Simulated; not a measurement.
# TeCu2Na2O6, r2SCAN: a self-consistent calculation at fixed positions

Program: an electronic-structure code (development build), plane waves with its own PAW datasets. The cell is strained, with displaced atoms. It was generated, and needn't be a real material.

## Input

Lengths are in Å, energies in eV and positions fractional. Keys for the starting density, mixing and convergence are left out.

```yaml
crystal:
  lattice:
    - [2.910456, 4.405755, 0.002856]
    - [2.957549, -4.436729, -0.017718]
    - [2.472633, -0.025868, -5.512757]
  atoms:
    - { symbol: Te, position: [0.984788, 0.994823, 0.999392] }
    - { symbol: Cu, position: [0.688745, 0.368177, 0.993065] }
    - { symbol: Cu, position: [0.318035, 0.661532, 0.012249] }
    - { symbol: Na, position: [0.166092, 0.799922, 0.513211] }
    - { symbol: Na, position: [0.794311, 0.147454, 0.51676] }
    - { symbol: O, position: [0.370135, 0.043284, 0.789459] }
    - { symbol: O, position: [0.960923, 0.638293, 0.215437] }
    - { symbol: O, position: [0.648513, 0.968216, 0.219975] }
    - { symbol: O, position: [0.030358, 0.395219, 0.784958] }
    - { symbol: O, position: [0.752267, 0.754255, 0.833782] }
    - { symbol: O, position: [0.224484, 0.229688, 0.170484] }
kpoints:
  mp_grid: { grid: [4, 4, 3], shift: [0.0, 0.0, 0.0] }
magnetization:
  spin_polarized: false
scf:
  occupations: { method: fermi_dirac }
  lower_state_search: "off"
hamiltonian:
  pseudopotentials: { kind: paw }
  xc: r2scan
basis:
  ecutwfc: 500
```

## Result

- Free energy: -26642.8777 eV per cell, -2422.0798 eV per atom (its zero depends on the PAW datasets)
- Energy extrapolated to zero smearing: -26642.7853 eV per cell
- Valence electrons: 108
- k-points at the start of the run: 26
- Spin: not polarised

Electrons near each atom are the smooth valence density's integral over a sphere (radii in Å: Te 1.40, Cu 1.40, Na 1.40, O 0.95). The spheres may overlap, only waves up to 11 Å⁻¹ are summed, and the values aren't ionic charges.

| Atom | Electrons |
|---|---|
| Te 1 | 14.74 |
| Cu 2 | 18.84 |
| Cu 3 | 18.67 |
| Na 4 | 8.44 |
| Na 5 | 8.40 |
| O 6 | 5.65 |
| O 7 | 5.69 |
| O 8 | 5.72 |
| O 9 | 5.66 |
| O 10 | 5.72 |
| O 11 | 5.66 |

Long-wave Fourier components of the smooth valence density, as the integral over the cell of the density times exp(-iG·r), in electrons:

| h k l | d, Å | Re | Im |
|---|---|---|---|
| 0 0 1 | 5.506 | 41.8 | 0.80 |
| 0 1 0 | 4.592 | 2.45 | 3.86 |
| 1 0 0 | 4.560 | 9.24 | 2.87 |
| 1 -1 0 | 4.421 | -14.1 | -0.48 |
| 0 1 1 | 4.374 | -11.9 | 0.68 |
| 1 0 1 | 4.331 | -6.95 | 0.51 |
| 1 -1 -1 | 3.455 | 4.37 | 0.65 |
| 1 -1 1 | 3.440 | 8.77 | -2.82 |
| 0 1 -1 | 3.035 | -15.3 | 1.43 |
| 1 0 -1 | 3.031 | -5.55 | 0.71 |
| 1 1 1 | 2.924 | 24.6 | -6.36 |
| 0 1 2 | 2.850 | -6.03 | 1.61 |
| 1 0 2 | 2.834 | -6.99 | -0.12 |
| 0 0 2 | 2.753 | 29.0 | -2.69 |

This state isn't known to be the ground state.
